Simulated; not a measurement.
# ClBiS4Ag2, r2SCAN: a self-consistent calculation at fixed positions

Program: an electronic-structure code (development build), plane waves with its own PAW datasets. The system is an isolated atom, molecule or cluster in a periodic box.

## Input

Lengths are in Å, energies in eV and positions fractional. Keys for the starting density, mixing and convergence are left out.

```yaml
crystal:
  lattice:
    - [11.433633, 0.0, 0.0]
    - [0.0, 12.778524, 0.0]
    - [0.0, 0.0, 13.678002]
  atoms:
    - { symbol: Cl, position: [0.369167996, 0.549071346, 0.505722507] }
    - { symbol: Bi, position: [0.347287307, 0.460170715, 0.683157851] }
    - { symbol: S, position: [0.439877487, 0.310736659, 0.59458425] }
    - { symbol: Ag, position: [0.500803385, 0.377471574, 0.445320455] }
    - { symbol: S, position: [0.529196925, 0.567221637, 0.70969768] }
    - { symbol: Ag, position: [0.593711975, 0.62931556, 0.562489478] }
    - { symbol: S, position: [0.652712693, 0.689263341, 0.407537617] }
    - { symbol: S, position: [0.567244251, 0.442429075, 0.29030232] }
kpoints:
  mp_grid: { grid: [1, 1, 1], shift: [0.0, 0.0, 0.0] }
magnetization:
  spin_polarized: false
scf:
  occupations: { method: cold, width: 0.0101 }
  lower_state_search: "off"
hamiltonian:
  pseudopotentials: { kind: paw }
  xc: r2scan
basis:
  ecutwfc: 500
```

## Result

- Free energy: -32320.1436 eV per cell, -4040.0180 eV per atom (its zero depends on the PAW datasets)
- Energy extrapolated to zero smearing: -32320.1436 eV per cell
- Valence electrons: 84
- k-points at the start of the run: 1
- Spin: not polarised

Electrons near each atom are the smooth valence density's integral over a sphere (radii in Å: Cl 1.28, Bi 1.40, S 1.32, Ag 1.40). The spheres may overlap, only waves up to 11 Å⁻¹ are summed, and the values aren't ionic charges.

| Atom | Electrons |
|---|---|
| Cl 1 | 6.15 |
| Bi 2 | 12.71 |
| S 3 | 5.27 |
| Ag 4 | 18.02 |
| S 5 | 5.28 |
| Ag 6 | 18.07 |
| S 7 | 4.93 |
| S 8 | 4.90 |

Long-wave Fourier components of the smooth valence density, as its integral over the cell times exp(-iG·r), in electrons:

| h k l | d, Å | Re | Im |
|---|---|---|---|
| 0 0 1 | 13.678 | -59.8 | 14.1 |
| 0 1 0 | 12.778 | -61.1 | -0.51 |
| 1 0 0 | 11.434 | -65.7 | -0.04 |
| 0 1 1 | 9.338 | 36.7 | -13.4 |
| 0 1 -1 | 9.338 | 45.9 | 11.5 |
| 1 0 1 | 8.772 | 58.8 | -11.3 |
| 1 0 -1 | 8.772 | 36.5 | 5.69 |
| 1 1 0 | 8.521 | 33.4 | 7.79 |
| 1 -1 0 | 8.521 | 61.3 | 0.66 |
| 1 1 1 | 7.232 | -25.1 | -1.36 |
| 1 1 -1 | 7.232 | -18.7 | -5.48 |
| 1 -1 1 | 7.232 | -58.9 | 13.6 |
| 1 -1 -1 | 7.232 | -28.3 | -10.3 |
| 0 0 2 | 6.839 | 18.2 | -11.4 |

This state isn't known to be the ground state.
